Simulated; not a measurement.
# Sr4Fe2F2O6, r2SCAN: a self-consistent calculation at fixed positions

Program: an electronic-structure code (development build), plane waves with its own PAW datasets. The cell is strained, with displaced atoms. It was generated, and needn't be a real material.

## Input

Lengths are in Å, energies in eV and positions fractional. Keys for the starting density, mixing and convergence are left out.

```yaml
crystal:
  lattice:
    - [4.006085, 0.018906, 0.004054]
    - [0.018906, 4.039216, 0.00154]
    - [0.013813, 0.005246, 13.387759]
  atoms:
    - { symbol: Sr, position: [0.248119, 0.252237, 0.120299] }
    - { symbol: Sr, position: [0.778167, 0.733074, 0.869797] }
    - { symbol: Sr, position: [0.293198, 0.228725, 0.385026] }
    - { symbol: Sr, position: [0.692523, 0.707147, 0.614312] }
    - { symbol: Fe, position: [0.78789, 0.766324, 0.262727] }
    - { symbol: Fe, position: [0.309592, 0.241474, 0.735793] }
    - { symbol: F, position: [0.821929, 0.709664, 0.081342] }
    - { symbol: F, position: [0.310518, 0.197668, 0.940877] }
    - { symbol: O, position: [0.2283, 0.742755, 0.24741] }
    - { symbol: O, position: [0.733415, 0.241777, 0.230846] }
    - { symbol: O, position: [0.777565, 0.258419, 0.770996] }
    - { symbol: O, position: [0.256004, 0.810944, 0.754759] }
    - { symbol: O, position: [0.755511, 0.747894, 0.402203] }
    - { symbol: O, position: [0.240722, 0.286934, 0.597239] }
kpoints:
  mp_grid: { grid: [5, 5, 2], shift: [0.5, 0.5, 0.0] }
magnetization:
  spin_polarized: false
scf:
  occupations: { method: fermi_dirac }
  lower_state_search: "off"
hamiltonian:
  pseudopotentials: { kind: paw }
  xc: r2scan
basis:
  ecutwfc: 500
```

## Result

- Free energy: -28235.8704 eV per cell, -2016.8479 eV per atom (its zero depends on the PAW datasets)
- Energy extrapolated to zero smearing: -28235.6824 eV per cell
- Valence electrons: 122
- k-points at the start of the run: 26
- Spin: not polarised

Electrons near each atom are the smooth valence density's integral over a sphere (radii in Å: Sr 1.40, Fe 1.40, F 0.96, O 0.95). The spheres may overlap, only waves up to 11 Å⁻¹ are summed, and the values aren't ionic charges.

| Atom | Electrons |
|---|---|
| Sr 1 | 8.06 |
| Sr 2 | 8.09 |
| Sr 3 | 7.98 |
| Sr 4 | 8.02 |
| Fe 5 | 16.30 |
| Fe 6 | 16.37 |
| F 7 | 6.70 |
| F 8 | 6.70 |
| O 9 | 5.71 |
| O 10 | 5.66 |
| O 11 | 5.69 |
| O 12 | 5.73 |
| O 13 | 5.62 |
| O 14 | 5.63 |

Long-wave Fourier components of the smooth valence density, as its integral over the cell times exp(-iG·r), in electrons:

| h k l | d, Å | Re | Im |
|---|---|---|---|
| 0 0 1 | 13.388 | 1.04 | -0.54 |
| 0 0 2 | 6.694 | -37.3 | -1.17 |
| 0 0 3 | 4.463 | 5.89 | -1.32 |
| 0 1 0 | 4.039 | 1.35 | -0.43 |
| 1 0 0 | 4.006 | -2.58 | 0.03 |
| 0 1 1 | 3.868 | 21.9 | -1.67 |
| 0 1 -1 | 3.866 | -18.8 | -1.37 |
| 1 0 1 | 3.840 | 22.6 | -8.36 |
| 1 0 -1 | 3.836 | -15.4 | 9.21 |
| 0 1 2 | 3.459 | -8.31 | 3.64 |
| 0 1 -2 | 3.457 | 1.69 | -7.01 |
| 1 0 2 | 3.441 | -5.36 | -3.02 |
| 1 0 -2 | 3.434 | 5.69 | -1.23 |
| 0 0 4 | 3.347 | 10.4 | -0.85 |

This state isn't known to be the ground state.
